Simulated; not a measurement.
# Ca12Si12Mg12, a composed functional: a self-consistent calculation at fixed positions

Program: an electronic-structure code (development build), plane waves with its own PAW datasets. The cell is a slab in vacuum. It was generated, and needn't be a real material.

## Input

Lengths are in Å, energies in eV and positions fractional. Keys for the starting density, mixing and convergence are left out.

```yaml
crystal:
  lattice:
    - [8.318536, 0.0, 0.0]
    - [8.2e-05, 7.439672, 0.0]
    - [0.0, 0.0, 24.272544]
  atoms:
    - { symbol: Ca, position: [0.679501, 0.047125, 0.138528] }
    - { symbol: Ca, position: [0.663245, 0.052563, 0.326628] }
    - { symbol: Ca, position: [0.64796, 0.064536, 0.508012] }
    - { symbol: Ca, position: [0.182506, 0.494276, 0.048919] }
    - { symbol: Ca, position: [0.170576, 0.486527, 0.232828] }
    - { symbol: Ca, position: [0.152706, 0.515103, 0.41419] }
    - { symbol: Ca, position: [0.815487, 0.515639, 0.141629] }
    - { symbol: Ca, position: [0.796569, 0.547188, 0.327101] }
    - { symbol: Ca, position: [0.78586, 0.557724, 0.508998] }
    - { symbol: Ca, position: [0.312063, 0.976663, 0.044776] }
    - { symbol: Ca, position: [0.3064, 0.985484, 0.233592] }
    - { symbol: Ca, position: [0.302215, 0.009404, 0.412846] }
    - { symbol: Si, position: [0.382579, 0.277591, 0.137729] }
    - { symbol: Si, position: [0.358726, 0.292518, 0.318338] }
    - { symbol: Si, position: [0.338393, 0.316757, 0.51228] }
    - { symbol: Si, position: [0.876862, 0.231812, 0.044848] }
    - { symbol: Si, position: [0.877258, 0.247814, 0.227504] }
    - { symbol: Si, position: [0.861765, 0.270832, 0.417388] }
    - { symbol: Si, position: [0.096313, 0.767688, 0.142299] }
    - { symbol: Si, position: [0.093724, 0.792592, 0.32362] }
    - { symbol: Si, position: [0.078807, 0.807821, 0.509291] }
    - { symbol: Si, position: [0.613619, 0.742066, 0.048753] }
    - { symbol: Si, position: [0.600996, 0.75911, 0.233809] }
    - { symbol: Si, position: [0.592424, 0.741613, 0.417423] }
    - { symbol: Mg, position: [0.052591, 0.142484, 0.13765] }
    - { symbol: Mg, position: [0.046685, 0.153166, 0.323077] }
    - { symbol: Mg, position: [0.033739, 0.177902, 0.508656] }
    - { symbol: Mg, position: [0.564913, 0.36419, 0.045421] }
    - { symbol: Mg, position: [0.555515, 0.36395, 0.233028] }
    - { symbol: Mg, position: [0.541372, 0.379441, 0.412185] }
    - { symbol: Mg, position: [0.426622, 0.659739, 0.133384] }
    - { symbol: Mg, position: [0.413635, 0.6534, 0.32174] }
    - { symbol: Mg, position: [0.405814, 0.692573, 0.50889] }
    - { symbol: Mg, position: [0.928083, 0.861834, 0.048941] }
    - { symbol: Mg, position: [0.929629, 0.862498, 0.233256] }
    - { symbol: Mg, position: [0.90773, 0.880766, 0.419384] }
kpoints:
  mp_grid: { grid: [2, 3, 1], shift: [0.5, 0.0, 0.0] }
magnetization:
  spin_polarized: false
scf:
  occupations: { method: fermi_dirac, width: 0.0367 }
  lower_state_search: "off"
hamiltonian:
  pseudopotentials: { kind: paw }
  xc:
    exchange: { pbe: { weight: 1.0, kappa: 1.103, mu: 0.1911 } }
    correlation: lda
basis:
  ecutwfc: 420
```

## Result

- Free energy: -52959.8104 eV per cell, -1471.1058 eV per atom (its zero depends on the PAW datasets)
- Energy extrapolated to zero smearing: -52959.7984 eV per cell
- Valence electrons: 288
- k-points at the start of the run: 3
- Spin: not polarised

Electrons near each atom are the smooth valence density's integral over a sphere (radii in Å: Ca 1.40, Si 1.40, Mg 1.40). The spheres may overlap, only waves up to 11 Å⁻¹ are summed, and the values aren't ionic charges.

| Atom | Electrons |
|---|---|
| Ca 1 | 8.47 |
| Ca 2 | 8.44 |
| Ca 3 | 8.37 |
| Ca 4 | 8.39 |
| Ca 5 | 8.47 |
| Ca 6 | 8.45 |
| Ca 7 | 8.47 |
| Ca 8 | 8.46 |
| Ca 9 | 8.40 |
| Ca 10 | 8.38 |
| Ca 11 | 8.46 |
| Ca 12 | 8.43 |
| Si 13 | 3.24 |
| Si 14 | 3.34 |
| Si 15 | 3.03 |
| Si 16 | 3.10 |
| Si 17 | 3.30 |
| Si 18 | 3.27 |
| Si 19 | 3.29 |
| Si 20 | 3.33 |
| Si 21 | 3.10 |
| Si 22 | 3.12 |
| Si 23 | 3.23 |
| Si 24 | 3.28 |
| Mg 25 | 8.97 |
| Mg 26 | 8.97 |
| Mg 27 | 8.90 |
| Mg 28 | 8.87 |
| Mg 29 | 8.96 |
| Mg 30 | 8.98 |
| Mg 31 | 8.96 |
| Mg 32 | 8.99 |
| Mg 33 | 8.86 |
| Mg 34 | 8.90 |
| Mg 35 | 8.99 |
| Mg 36 | 8.98 |

Long-wave Fourier components of the smooth valence density, as its integral over the cell times exp(-iG·r), in electrons:

| h k l | d, Å | Re | Im |
|---|---|---|---|
| 0 0 1 | 24.273 | -28.3 | -161 |
| 0 0 2 | 12.136 | 26.0 | -8.89 |
| 1 0 0 | 8.319 | 0.31 | 0.75 |
| 0 0 3 | 8.091 | -22.7 | -43.5 |
| 1 0 1 | 7.869 | -0.25 | -4.78 |
| 1 0 -1 | 7.869 | 0.95 | -3.17 |
| 0 1 0 | 7.440 | 0.29 | 0.20 |
| 0 1 1 | 7.113 | -0.49 | 0.04 |
| 0 1 -1 | 7.113 | 0.68 | -0.43 |
| 1 0 2 | 6.862 | 0.27 | 0.01 |
| 1 0 -2 | 6.862 | -2.17 | 2.35 |
| 0 1 2 | 6.343 | 0.46 | 1.09 |
| 0 1 -2 | 6.343 | 0.87 | 2.42 |
| 0 0 4 | 6.068 | 20.0 | -20.8 |

This state isn't known to be the ground state.
